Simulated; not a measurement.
# Hg4Au8Ge8Tl, r2SCAN: a self-consistent calculation at fixed positions

Program: an electronic-structure code (development build), plane waves with its own PAW datasets. The cell is a crystal's, with a point defect. It was generated, and needn't be a real material.

## Input

Lengths are in Å, energies in eV and positions fractional. Keys for the starting density, mixing and convergence are left out.

```yaml
crystal:
  lattice:
    - [-2.291791, 2.267076, 5.304041]
    - [6.806165, 2.30892, 5.256162]
    - [2.333635, 6.873883, -5.317325]
  atoms:
    - { symbol: Hg, position: [0.001778, 0.002609, 0.007142] }
    - { symbol: Hg, position: [0.503215, 0.489577, 0.999924] }
    - { symbol: Hg, position: [0.504975, 0.995061, 0.501448] }
    - { symbol: Hg, position: [0.005575, 0.502482, 0.496359] }
    - { symbol: Au, position: [0.992744, 0.117757, 0.633909] }
    - { symbol: Au, position: [0.501546, 0.62785, 0.62897] }
    - { symbol: Au, position: [0.500646, 0.121931, 0.137606] }
    - { symbol: Au, position: [0.996714, 0.632552, 0.125425] }
    - { symbol: Au, position: [0.989017, 0.373153, 0.867331] }
    - { symbol: Au, position: [0.498981, 0.865426, 0.875375] }
    - { symbol: Au, position: [0.50139, 0.380429, 0.378208] }
    - { symbol: Au, position: [0.994914, 0.873821, 0.376862] }
    - { symbol: Ge, position: [0.848235, 0.184909, 0.306948] }
    - { symbol: Ge, position: [0.375339, 0.680764, 0.327839] }
    - { symbol: Ge, position: [0.37046, 0.172353, 0.821687] }
    - { symbol: Ge, position: [0.845831, 0.689126, 0.818205] }
    - { symbol: Ge, position: [0.130724, 0.323626, 0.180743] }
    - { symbol: Ge, position: [0.626119, 0.827589, 0.173214] }
    - { symbol: Ge, position: [0.610081, 0.326272, 0.67778] }
    - { symbol: Ge, position: [0.144669, 0.814543, 0.680287] }
    - { symbol: Tl, position: [0.743036, 0.244974, 0.976248] }
kpoints:
  mp_grid: { grid: [3, 2, 2], shift: [0.5, 0.5, 0.5] }
magnetization:
  spin_polarized: false
scf:
  occupations: { method: fermi_dirac }
  lower_state_search: "off"
hamiltonian:
  pseudopotentials: { kind: paw }
  xc: r2scan
basis:
  ecutwfc: 500
```

## Result

- Free energy: -206490.0045 eV per cell, -9832.8574 eV per atom (its zero depends on the PAW datasets)
- Energy extrapolated to zero smearing: -206489.8823 eV per cell
- Valence electrons: 357
- k-points at the start of the run: 6
- Spin: not polarised

Electrons near each atom are the smooth valence density's integral over a sphere (radii in Å: Hg 1.40, Au 1.40, Ge 1.40, Tl 1.40). The spheres may overlap, only waves up to 11 Å⁻¹ are summed, and the values aren't ionic charges.

| Atom | Electrons |
|---|---|
| Hg 1 | 18.92 |
| Hg 2 | 18.81 |
| Hg 3 | 18.51 |
| Hg 4 | 18.51 |
| Au 5 | 17.88 |
| Au 6 | 18.04 |
| Au 7 | 18.09 |
| Au 8 | 17.93 |
| Au 9 | 18.04 |
| Au 10 | 18.05 |
| Au 11 | 17.98 |
| Au 12 | 17.94 |
| Ge 13 | 12.99 |
| Ge 14 | 12.90 |
| Ge 15 | 13.02 |
| Ge 16 | 12.99 |
| Ge 17 | 12.94 |
| Ge 18 | 13.00 |
| Ge 19 | 13.10 |
| Ge 20 | 13.01 |
| Tl 21 | 12.37 |

Long-wave Fourier components of the smooth valence density, as its integral over the cell times exp(-iG·r), in electrons:

| h k l | d, Å | Re | Im |
|---|---|---|---|
| 0 0 1 | 8.401 | 11.2 | 1.66 |
| 0 1 0 | 8.327 | 1.24 | -8.96 |
| 0 1 1 | 6.478 | 2.16 | -14.1 |
| 1 0 -1 | 5.606 | 1.97 | 13.9 |
| 1 1 0 | 5.580 | 12.3 | 1.24 |
| 1 0 0 | 5.502 | -5.69 | 14.0 |
| 0 1 -1 | 5.476 | 2.93 | -11.6 |
| 1 1 -1 | 5.295 | -65.2 | -6.47 |
| 0 0 2 | 4.201 | 8.53 | 0.62 |
| 1 -1 -1 | 4.195 | -4.35 | -3.31 |
| 1 1 1 | 4.192 | 15.1 | -0.71 |
| 0 2 0 | 4.164 | -5.30 | 3.15 |
| 1 0 -2 | 4.119 | 3.64 | 9.23 |
| 1 2 0 | 4.081 | 1.98 | -12.5 |

This state isn't known to be the ground state.
